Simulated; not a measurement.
# Cu3NiO4, PBE: a self-consistent calculation at fixed positions

Program: an electronic-structure code (development build), plane waves with its own PAW datasets. The cell is a crystal's, with a point defect. It was generated, and needn't be a real material.

## Input

Lengths are in Å, energies in eV and positions fractional. Keys for the starting density, mixing and convergence are left out.

```yaml
crystal:
  lattice:
    - [2.22951, 5.106005, -0.018817]
    - [2.299894, -1.734107, -0.010951]
    - [0.865539, -0.003031, -5.182261]
  atoms:
    - { symbol: Cu, position: [0.250671, 0.282257, 0.000931] }
    - { symbol: Ni, position: [0.729629, 0.76932, 0.989725] }
    - { symbol: Cu, position: [0.004076, 0.523604, 0.490031] }
    - { symbol: Cu, position: [0.481837, 0.986083, 0.506108] }
    - { symbol: O, position: [0.205461, 0.764672, 0.766123] }
    - { symbol: O, position: [0.708469, 0.270974, 0.742991] }
    - { symbol: O, position: [0.28209, 0.723786, 0.229827] }
    - { symbol: O, position: [0.799598, 0.229159, 0.223059] }
kpoints:
  mp_grid: { grid: [4, 6, 4], shift: [0.0, 0.5, 0.0] }
magnetization:
  spin_polarized: false
scf:
  occupations: { method: gaussian, width: 0.0265 }
  lower_state_search: "off"
hamiltonian:
  pseudopotentials: { kind: paw }
  xc: pbe
basis:
  ecutwfc: 420
```

## Result

- Free energy: -27979.0857 eV per cell, -3497.3857 eV per atom (its zero depends on the PAW datasets)
- Energy extrapolated to zero smearing: -27979.0845 eV per cell
- Valence electrons: 99
- k-points at the start of the run: 48
- Spin: not polarised

Electrons near each atom are the smooth valence density's integral over a sphere (radii in Å: Cu 1.40, Ni 1.38, O 0.95). The spheres may overlap, only waves up to 11 Å⁻¹ are summed, and the values aren't ionic charges.

| Atom | Electrons |
|---|---|
| Cu 1 | 19.47 |
| Ni 2 | 18.08 |
| Cu 3 | 18.97 |
| Cu 4 | 18.89 |
| O 5 | 5.69 |
| O 6 | 5.66 |
| O 7 | 5.69 |
| O 8 | 5.62 |

Long-wave Fourier components of the smooth valence density, as its integral over the cell times exp(-iG·r), in electrons:

| h k l | d, Å | Re | Im |
|---|---|---|---|
| 1 0 0 | 5.390 | -1.35 | -3.64 |
| 0 0 1 | 5.177 | 0.95 | 0.61 |
| 1 0 1 | 3.944 | -2.94 | -1.57 |
| 1 0 -1 | 3.554 | -0.50 | 2.63 |
| 0 1 0 | 2.767 | -1.44 | 2.57 |
| 1 -1 0 | 2.750 | -16.8 | 4.06 |
| 2 0 0 | 2.695 | -12.9 | -0.91 |
| 0 1 1 | 2.616 | -2.06 | -2.06 |
| 0 0 2 | 2.589 | 37.3 | 0.24 |
| 1 -1 -1 | 2.538 | 44.7 | 7.15 |
| 2 0 1 | 2.499 | -44.5 | -5.84 |
| 1 0 2 | 2.434 | -2.46 | -0.25 |
| 1 -1 1 | 2.332 | 53.1 | 8.49 |
| 0 1 -1 | 2.296 | -0.44 | -4.67 |

This state isn't known to be the ground state.
